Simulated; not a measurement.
# C2Pd4F10, PBE: a self-consistent calculation at fixed positions

Program: an electronic-structure code (development build), plane waves with its own PAW datasets. The cell is a known structure type with other elements put in, then strained and with its atoms displaced. It was generated, and needn't be a real material.

## Input

Lengths are in Å, energies in eV and positions fractional. Keys for the starting density, mixing and convergence are left out.

```yaml
crystal:
  lattice:
    - [-2.930844, 3.452596, 4.809515]
    - [5.794091, 0.014613, -0.051531]
    - [2.948573, 3.424803, -4.778444]
  atoms:
    - { symbol: C, position: [0.603723, 0.358759, 0.864685] }
    - { symbol: C, position: [0.357441, 0.617503, 0.117814] }
    - { symbol: Pd, position: [0.991407, 0.012206, 0.992845] }
    - { symbol: Pd, position: [0.497484, 0.994274, 0.508172] }
    - { symbol: Pd, position: [0.016253, 0.995554, 0.488244] }
    - { symbol: Pd, position: [0.008643, 0.513309, 0.528301] }
    - { symbol: F, position: [0.344309, 0.0908, 0.166146] }
    - { symbol: F, position: [0.660544, 0.910191, 0.83688] }
    - { symbol: F, position: [0.028455, 0.353549, 0.816807] }
    - { symbol: F, position: [0.670555, 0.837221, 0.458367] }
    - { symbol: F, position: [0.9468, 0.106399, 0.202171] }
    - { symbol: F, position: [0.298854, 0.618284, 0.552464] }
    - { symbol: F, position: [0.975924, 0.626163, 0.184682] }
    - { symbol: F, position: [0.284334, 0.128412, 0.553824] }
    - { symbol: F, position: [0.061257, 0.879516, 0.800159] }
    - { symbol: F, position: [0.70241, 0.389068, 0.448744] }
kpoints:
  mp_grid: { grid: [3, 4, 3], shift: [0.5, 0.5, 0.5] }
magnetization:
  spin_polarized: false
scf:
  occupations: { method: fermi_dirac }
  lower_state_search: "off"
hamiltonian:
  pseudopotentials: { kind: paw }
  xc: pbe
basis:
  ecutwfc: 420
```

## Result

- Free energy: -36435.3997 eV per cell, -2277.2125 eV per atom (its zero depends on the PAW datasets)
- Energy extrapolated to zero smearing: -36435.1216 eV per cell
- Valence electrons: 150
- k-points at the start of the run: 18
- Spin: not polarised

Electrons near each atom are the smooth valence density's integral over a sphere (radii in Å: C 1.06, Pd 1.40, F 0.96). The spheres may overlap, only waves up to 11 Å⁻¹ are summed, and the values aren't ionic charges.

| Atom | Electrons |
|---|---|
| C 1 | 2.86 |
| C 2 | 2.85 |
| Pd 3 | 18.54 |
| Pd 4 | 18.09 |
| Pd 5 | 20.80 |
| Pd 6 | 19.72 |
| F 7 | 6.73 |
| F 8 | 6.82 |
| F 9 | 7.10 |
| F 10 | 6.75 |
| F 11 | 7.14 |
| F 12 | 6.95 |
| F 13 | 6.73 |
| F 14 | 7.25 |
| F 15 | 6.85 |
| F 16 | 6.88 |

Long-wave Fourier components of the smooth valence density, as its integral over the cell times exp(-iG·r), in electrons:

| h k l | d, Å | Re | Im |
|---|---|---|---|
| 1 0 0 | 5.602 | 35.6 | -3.35 |
| 0 0 1 | 5.554 | -34.9 | 3.68 |
| 1 -1 -1 | 4.991 | 33.6 | 7.26 |
| 0 1 0 | 4.912 | 35.6 | 1.79 |
| 1 0 -1 | 4.768 | 8.68 | 1.89 |
| 0 1 1 | 4.442 | 1.70 | -5.68 |
| 1 -1 0 | 4.419 | 0.49 | -0.02 |
| 1 0 1 | 3.439 | 11.0 | 3.77 |
| 2 -1 -1 | 3.273 | -8.14 | 9.43 |
| 1 -1 -2 | 3.263 | 7.18 | -7.40 |
| 1 1 0 | 3.237 | -4.68 | -2.15 |
| 0 1 -1 | 3.210 | 5.70 | -2.72 |
| 1 -2 -1 | 2.897 | -26.4 | 3.30 |
| 2 0 -1 | 2.895 | -19.2 | 4.99 |

This state isn't known to be the ground state.
